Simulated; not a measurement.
# CdCrF6, PBE: a self-consistent calculation at fixed positions

Program: an electronic-structure code (development build), plane waves with its own PAW datasets. The cell is a slab in vacuum. It was generated, and needn't be a real material.

## Input

Lengths are in Å, energies in eV and positions fractional. Keys for the starting density, mixing and convergence are left out.

```yaml
crystal:
  lattice:
    - [5.315939, 0.0, 0.0]
    - [-2.497765, 4.798667, 0.0]
    - [0.0, 0.0, 13.022369]
  atoms:
    - { symbol: Cd, position: [0.611518, 0.387034, 0.111345] }
    - { symbol: Cr, position: [0.283774, 0.779249, 0.283859] }
    - { symbol: F, position: [0.652894, 0.747968, 0.024059] }
    - { symbol: F, position: [0.486771, 0.567672, 0.248969] }
    - { symbol: F, position: [0.09562, 0.658414, 0.156193] }
    - { symbol: F, position: [0.591046, 0.06074, 0.209969] }
    - { symbol: F, position: [0.100045, 0.991779, 0.308849] }
    - { symbol: F, position: [0.137198, 0.152379, 0.067905] }
kpoints:
  mp_grid: { grid: [4, 4, 1], shift: [0.5, 0.5, 0.0] }
magnetization:
  spin_polarized: false
scf:
  occupations: { method: fermi_dirac }
  lower_state_search: "off"
hamiltonian:
  pseudopotentials: { kind: paw }
  xc: pbe
basis:
  ecutwfc: 420
```

## Result

- Free energy: -16477.6982 eV per cell, -2059.7123 eV per atom (its zero depends on the PAW datasets)
- Energy extrapolated to zero smearing: -16477.4624 eV per cell
- Valence electrons: 76
- k-points at the start of the run: 8
- Spin: not polarised

Electrons near each atom are the smooth valence density's integral over a sphere (radii in Å: Cd 1.40, Cr 1.40, F 0.96). The spheres may overlap, only waves up to 11 Å⁻¹ are summed, and the values aren't ionic charges.

| Atom | Electrons |
|---|---|
| Cd 1 | 18.49 |
| Cr 2 | 13.68 |
| F 3 | 6.52 |
| F 4 | 6.65 |
| F 5 | 6.61 |
| F 6 | 6.66 |
| F 7 | 6.62 |
| F 8 | 6.51 |

Long-wave Fourier components of the smooth valence density, as its integral over the cell times exp(-iG·r), in electrons:

| h k l | d, Å | Re | Im |
|---|---|---|---|
| 0 0 1 | 13.022 | 28.5 | -55.4 |
| 0 0 2 | 6.511 | -17.4 | -24.7 |
| 0 1 0 | 4.799 | -3.71 | 7.49 |
| 1 0 0 | 4.715 | -15.7 | -4.51 |
| 1 -1 0 | 4.584 | 1.86 | -13.7 |
| 0 1 1 | 4.503 | -1.68 | -5.03 |
| 0 1 -1 | 4.503 | -17.0 | -7.86 |
| 1 0 1 | 4.434 | -17.8 | 22.5 |
| 1 0 -1 | 4.434 | -0.40 | -0.35 |
| 0 0 3 | 4.341 | 0.89 | -1.24 |
| 1 -1 1 | 4.324 | -1.96 | -1.37 |
| 1 -1 -1 | 4.324 | 19.2 | -13.8 |
| 0 1 2 | 3.863 | -16.6 | 2.90 |
| 0 1 -2 | 3.863 | 8.39 | -25.3 |

This state isn't known to be the ground state.
